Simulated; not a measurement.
# AuLi2Sb, a composed functional: a self-consistent calculation at fixed positions

Program: an electronic-structure code (development build), plane waves with its own PAW datasets. The cell is strained, with displaced atoms. It was generated, and needn't be a real material.

## Input

Lengths are in Å, energies in eV and positions fractional. Keys for the starting density, mixing and convergence are left out.

```yaml
crystal:
  lattice:
    - [-0.005182, 3.005822, 3.170602]
    - [3.11696, -0.105073, 3.270492]
    - [3.087424, 3.076176, -0.075536]
  atoms:
    - { symbol: Au, position: [0.717742, 0.78638, 0.686556] }
    - { symbol: Li, position: [0.419132, 0.522034, 0.498678] }
    - { symbol: Sb, position: [0.96395, 0.025547, 0.967543] }
    - { symbol: Li, position: [0.256494, 0.273461, 0.185204] }
kpoints:
  mp_grid: { grid: [4, 3, 3], shift: [0, 0, 0] }
magnetization:
  spin_polarized: false
scf:
  occupations: { method: fermi_dirac, width: 0.0525 }
hamiltonian:
  pseudopotentials: { kind: paw }
  xc:
    exchange: pbe
    correlation: pbe
    exx: { coeff: 0.156, omega: 0.138 }
basis:
  ecutwfc: 420
```

## Result

The hybrid ran on the mesh above. Its free energy and density were then corrected to a 5×5×5 mesh, by adding the change that a PBE run showed between the two meshes.

- Free energy: -20049.5945 eV per cell, -5012.3986 eV per atom (its zero depends on the PAW datasets)
- Valence electrons: 40
- k-points at the start of the run: 19
- Spin: not polarised

Electrons near each atom are the smooth valence density's integral over a sphere (radii in Å: Au 1.40, Li 1.40, Sb 1.40). The spheres may overlap, only waves up to 11 Å⁻¹ are summed, and the values aren't ionic charges.

| Atom | Electrons |
|---|---|
| Au 1 | 18.06 |
| Li 2 | 2.92 |
| Sb 3 | 13.35 |
| Li 4 | 2.93 |

Long-wave Fourier components of the smooth valence density, as the integral over the cell of the density times exp(-iG·r), in electrons:

| h k l | d, Å | Re | Im |
|---|---|---|---|
| 0 1 0 | 3.725 | 11.0 | 9.98 |
| 0 0 1 | 3.678 | 3.57 | 12.8 |
| 1 0 0 | 3.575 | 5.30 | 12.4 |
| 1 1 1 | 3.565 | 12.3 | -8.54 |
| 1 1 0 | 3.255 | -3.15 | 2.05 |
| 0 1 1 | 3.105 | -2.69 | -2.43 |
| 1 0 1 | 3.090 | -1.74 | -2.74 |
| 0 1 -1 | 2.305 | 16.4 | -8.67 |
| 1 2 1 | 2.255 | 18.1 | 2.42 |
| 1 0 -1 | 2.238 | 17.6 | -1.41 |
| 1 -1 0 | 2.202 | 16.2 | 6.95 |
| 2 1 1 | 2.182 | 14.9 | 8.90 |
| 1 1 2 | 2.178 | 14.2 | 10.0 |
| 1 2 0 | 1.982 | 3.05 | -6.13 |

This state isn't known to be the ground state.
